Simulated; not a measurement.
# KAlS2O8Tb3Mn3SiGa2, PBE: a self-consistent calculation at fixed positions

Program: an electronic-structure code (development build), plane waves with its own PAW datasets. The cell is a stack of two films. It was generated, and needn't be a real material.

## Input

Lengths are in Å, energies in eV and positions fractional. Keys for the starting density, mixing and convergence are left out.

```yaml
crystal:
  lattice:
    - [4.373364, 0.023115, -0.048259]
    - [0.038482, 7.465576, 0.220486]
    - [-0.11278, 0.309511, 10.18861]
  atoms:
    - { symbol: K, position: [0.100436, 0.588519, 0.207287] }
    - { symbol: Al, position: [0.072873, 0.080283, 0.218394] }
    - { symbol: S, position: [0.566625, 0.786938, 0.363675] }
    - { symbol: S, position: [0.574534, 0.364409, 0.069748] }
    - { symbol: O, position: [0.56089, 0.591319, 0.366577] }
    - { symbol: O, position: [0.592365, 0.569594, 0.068265] }
    - { symbol: O, position: [0.251491, 0.912939, 0.353777] }
    - { symbol: O, position: [0.230255, 0.892365, 0.067783] }
    - { symbol: O, position: [0.75375, 0.886982, 0.219192] }
    - { symbol: O, position: [0.23608, 0.253641, 0.371438] }
    - { symbol: O, position: [0.7421, 0.273216, 0.216393] }
    - { symbol: O, position: [0.277162, 0.255435, 0.071785] }
    - { symbol: Tb, position: [0.478309, 0.580652, 0.829967] }
    - { symbol: Tb, position: [0.483697, 0.083853, 0.769639] }
    - { symbol: Tb, position: [0.500742, 0.432601, 0.54288] }
    - { symbol: Mn, position: [0.986037, 0.741483, 0.673263] }
    - { symbol: Mn, position: [0.997287, 0.266174, 0.938013] }
    - { symbol: Mn, position: [0.975796, 0.109792, 0.547595] }
    - { symbol: Si, position: [0.485889, 0.880969, 0.545031] }
    - { symbol: Ga, position: [0.978566, 0.370539, 0.716935] }
    - { symbol: Ga, position: [0.981227, 0.8663, 0.887548] }
kpoints:
  mp_grid: { grid: [4, 3, 2], shift: [0.5, 0.0, 0.5] }
magnetization:
  spin_polarized: false
scf:
  occupations: { method: fermi_dirac, width: 0.0713 }
  lower_state_search: "off"
hamiltonian:
  pseudopotentials: { kind: paw }
  xc: pbe
basis:
  ecutwfc: 420
```

## Result

- Free energy: -58123.3683 eV per cell, -2767.7794 eV per atom (its zero depends on the PAW datasets)
- Energy extrapolated to zero smearing: -58122.5620 eV per cell
- Valence electrons: 204
- k-points at the start of the run: 12
- Spin: not polarised

Electrons near each atom are the smooth valence density's integral over a sphere (radii in Å: K 1.40, Al 1.40, S 1.32, O 0.95, Tb 1.40, Mn 1.40, Si 1.40, Ga 1.40). The spheres may overlap, only waves up to 11 Å⁻¹ are summed, and the values aren't ionic charges.

| Atom | Electrons |
|---|---|
| K 1 | 7.95 |
| Al 2 | 2.32 |
| S 3 | 7.50 |
| S 4 | 7.55 |
| O 5 | 6.00 |
| O 6 | 5.82 |
| O 7 | 5.77 |
| O 8 | 5.46 |
| O 9 | 5.58 |
| O 10 | 5.47 |
| O 11 | 5.65 |
| O 12 | 5.95 |
| Tb 13 | 16.96 |
| Tb 14 | 16.92 |
| Tb 15 | 17.00 |
| Mn 16 | 14.32 |
| Mn 17 | 14.85 |
| Mn 18 | 14.10 |
| Si 19 | 3.59 |
| Ga 20 | 12.37 |
| Ga 21 | 12.02 |

Long-wave Fourier components of the smooth valence density, as its integral over the cell times exp(-iG·r), in electrons:

| h k l | d, Å | Re | Im |
|---|---|---|---|
| 0 0 1 | 10.173 | 0.76 | 33.1 |
| 0 1 0 | 7.455 | -9.44 | -10.9 |
| 0 1 1 | 6.193 | 3.57 | -0.99 |
| 0 1 -1 | 5.848 | -5.05 | 1.17 |
| 0 0 2 | 5.087 | -11.4 | 1.02 |
| 1 0 0 | 4.372 | 3.13 | -4.24 |
| 0 1 2 | 4.324 | -9.85 | -11.2 |
| 0 1 -2 | 4.089 | 5.47 | -24.3 |
| 1 0 -1 | 4.050 | 8.91 | -10.6 |
| 1 0 1 | 3.985 | 4.13 | 6.52 |
| 1 1 0 | 3.791 | 21.6 | -9.63 |
| 1 -1 0 | 3.753 | 26.2 | -1.15 |
| 0 2 0 | 3.728 | -5.39 | 5.22 |
| 1 -1 -1 | 3.579 | -11.3 | 2.44 |

This state isn't known to be the ground state.
